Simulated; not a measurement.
# Hg6Y6, r2SCAN: a self-consistent calculation at fixed positions

Program: an electronic-structure code (development build), plane waves with its own PAW datasets. The cell is a slab in vacuum. It was generated, and needn't be a real material.

## Input

Lengths are in Å, energies in eV and positions fractional. Keys for the starting density, mixing and convergence are left out.

```yaml
crystal:
  lattice:
    - [5.092372, 0.0, 0.0]
    - [-0.006952, 3.589149, 0.0]
    - [0.0, 0.0, 23.896025]
  atoms:
    - { symbol: Hg, position: [0.248534, 0.009781, 0.051622] }
    - { symbol: Hg, position: [0.735523, 0.016657, 0.160118] }
    - { symbol: Hg, position: [0.260949, 0.976084, 0.268238] }
    - { symbol: Hg, position: [0.738872, 0.007394, 0.37675] }
    - { symbol: Hg, position: [0.238021, 0.977706, 0.484206] }
    - { symbol: Hg, position: [0.745115, 0.985199, 0.592618] }
    - { symbol: "Y", position: [0.740829, 0.504802, 0.053988] }
    - { symbol: "Y", position: [0.237607, 0.508662, 0.16171] }
    - { symbol: "Y", position: [0.744071, 0.496502, 0.2671] }
    - { symbol: "Y", position: [0.244501, 0.476745, 0.375254] }
    - { symbol: "Y", position: [0.735934, 0.49177, 0.482649] }
    - { symbol: "Y", position: [0.235348, 0.48573, 0.589742] }
kpoints:
  mp_grid: { grid: [4, 5, 1], shift: [0.0, 0.5, 0.0] }
magnetization:
  spin_polarized: false
scf:
  occupations: { method: fermi_dirac }
  lower_state_search: "off"
hamiltonian:
  pseudopotentials: { kind: paw }
  xc: r2scan
basis:
  ecutwfc: 500
```

## Result

- Free energy: -106129.9071 eV per cell, -8844.1589 eV per atom (its zero depends on the PAW datasets)
- Energy extrapolated to zero smearing: -106129.7385 eV per cell
- Valence electrons: 186
- k-points at the start of the run: 11
- Spin: not polarised

Electrons near each atom are the smooth valence density's integral over a sphere (radii in Å: Hg 1.40, Y 1.40). The spheres may overlap, only waves up to 11 Å⁻¹ are summed, and the values aren't ionic charges.

| Atom | Electrons |
|---|---|
| Hg 1 | 18.69 |
| Hg 2 | 18.80 |
| Hg 3 | 18.80 |
| Hg 4 | 18.79 |
| Hg 5 | 18.79 |
| Hg 6 | 18.69 |
| Y 7 | 8.80 |
| Y 8 | 8.85 |
| Y 9 | 8.85 |
| Y 10 | 8.85 |
| Y 11 | 8.85 |
| Y 12 | 8.80 |

Long-wave Fourier components of the smooth valence density, as its integral over the cell times exp(-iG·r), in electrons:

| h k l | d, Å | Re | Im |
|---|---|---|---|
| 0 0 1 | 23.896 | -36.2 | -74.3 |
| 0 0 2 | 11.948 | 23.3 | -29.7 |
| 0 0 3 | 7.965 | -6.30 | -1.23 |
| 0 0 4 | 5.974 | -5.91 | -24.6 |
| 1 0 0 | 5.092 | -2.80 | -0.02 |
| 1 0 1 | 4.981 | -4.50 | -4.57 |
| 1 0 -1 | 4.981 | 3.07 | -10.5 |
| 0 0 5 | 4.779 | 13.2 | -10.9 |
| 1 0 2 | 4.685 | 8.21 | -7.72 |
| 1 0 -2 | 4.685 | -3.93 | -7.16 |
| 1 0 3 | 4.290 | -2.68 | -0.95 |
| 1 0 -3 | 4.290 | 0.99 | -0.48 |
| 0 0 6 | 3.983 | -8.56 | -4.08 |
| 1 0 4 | 3.875 | -9.32 | -37.5 |

This state isn't known to be the ground state.
